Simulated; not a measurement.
# Ni2Si2Nd, PBE: a self-consistent calculation at fixed positions

Program: an electronic-structure code (development build), plane waves with its own PAW datasets. The cell is strained, with displaced atoms. It was generated, and needn't be a real material.

## Input

Lengths are in Å, energies in eV and positions fractional. Keys for the starting density, mixing and convergence are left out.

```yaml
crystal:
  lattice:
    - [0.045759, 4.024814, 0.011823]
    - [3.927539, 0.045759, -0.020035]
    - [2.01052, 2.0212, -4.847147]
  atoms:
    - { symbol: Ni, position: [0.685341, 0.195246, 0.522679] }
    - { symbol: Ni, position: [0.220915, 0.826265, 0.439855] }
    - { symbol: Si, position: [0.383606, 0.423879, 0.169566] }
    - { symbol: Si, position: [0.649088, 0.655518, 0.809796] }
    - { symbol: Nd, position: [0.027354, 0.944719, 0.004349] }
kpoints:
  mp_grid: { grid: [5, 5, 4], shift: [0.0, 0.5, 0.5] }
magnetization:
  spin_polarized: true
scf:
  occupations: { method: fermi_dirac }
hamiltonian:
  pseudopotentials: { kind: paw }
  xc: pbe
basis:
  ecutwfc: 420
```

## Result

- Free energy: -20280.6526 eV per cell, -4056.1305 eV per atom (its zero depends on the PAW datasets)
- Energy extrapolated to zero smearing: -20280.5628 eV per cell
- Valence electrons: 58
- k-points at the start of the run: 50
- Spin: collinear
- Total spin moment of the cell: about 3.1 μB

Electrons near each atom are the smooth valence density's integral over a sphere (radii in Å: Ni 1.38, Si 1.40, Nd 1.40). The spheres may overlap, only waves up to 11 Å⁻¹ are summed, and the values aren't ionic charges. The spin moments are the program's own, from other spheres that don't overlap.

| Atom | Electrons | Spin moment, μB |
|---|---|---|
| Ni 1 | 17.75 | -0.03 |
| Ni 2 | 17.80 | -0.03 |
| Si 3 | 4.34 | -0.01 |
| Si 4 | 4.39 | -0.01 |
| Nd 5 | 11.86 | 2.92 |

Long-wave Fourier components of the smooth valence density, as its integral over the cell times exp(-iG·r), in electrons:

| h k l | d, Å | Re | Im |
|---|---|---|---|
| 0 0 1 | 4.843 | -18.4 | -3.77 |
| 1 0 0 | 3.724 | 2.54 | -2.16 |
| 1 0 1 | 3.708 | 0.58 | -3.31 |
| 0 1 1 | 3.652 | 0.06 | 3.01 |
| 0 1 0 | 3.626 | 17.0 | 2.68 |
| 1 1 1 | 2.843 | -16.4 | -8.31 |
| 1 -1 0 | 2.779 | -16.6 | -11.5 |
| 1 0 -1 | 2.526 | 14.2 | 0.80 |
| 1 0 2 | 2.511 | 13.1 | 3.86 |
| 0 1 2 | 2.506 | 1.91 | 1.04 |
| 0 1 -1 | 2.482 | -10.3 | 4.58 |
| 1 1 2 | 2.455 | 27.4 | 11.2 |
| 1 1 0 | 2.449 | 25.3 | 5.57 |
| 1 -1 -1 | 2.422 | 28.0 | 3.65 |

This state isn't known to be the ground state. An open f shell has many self-consistent states, and a run often ends in a higher one.
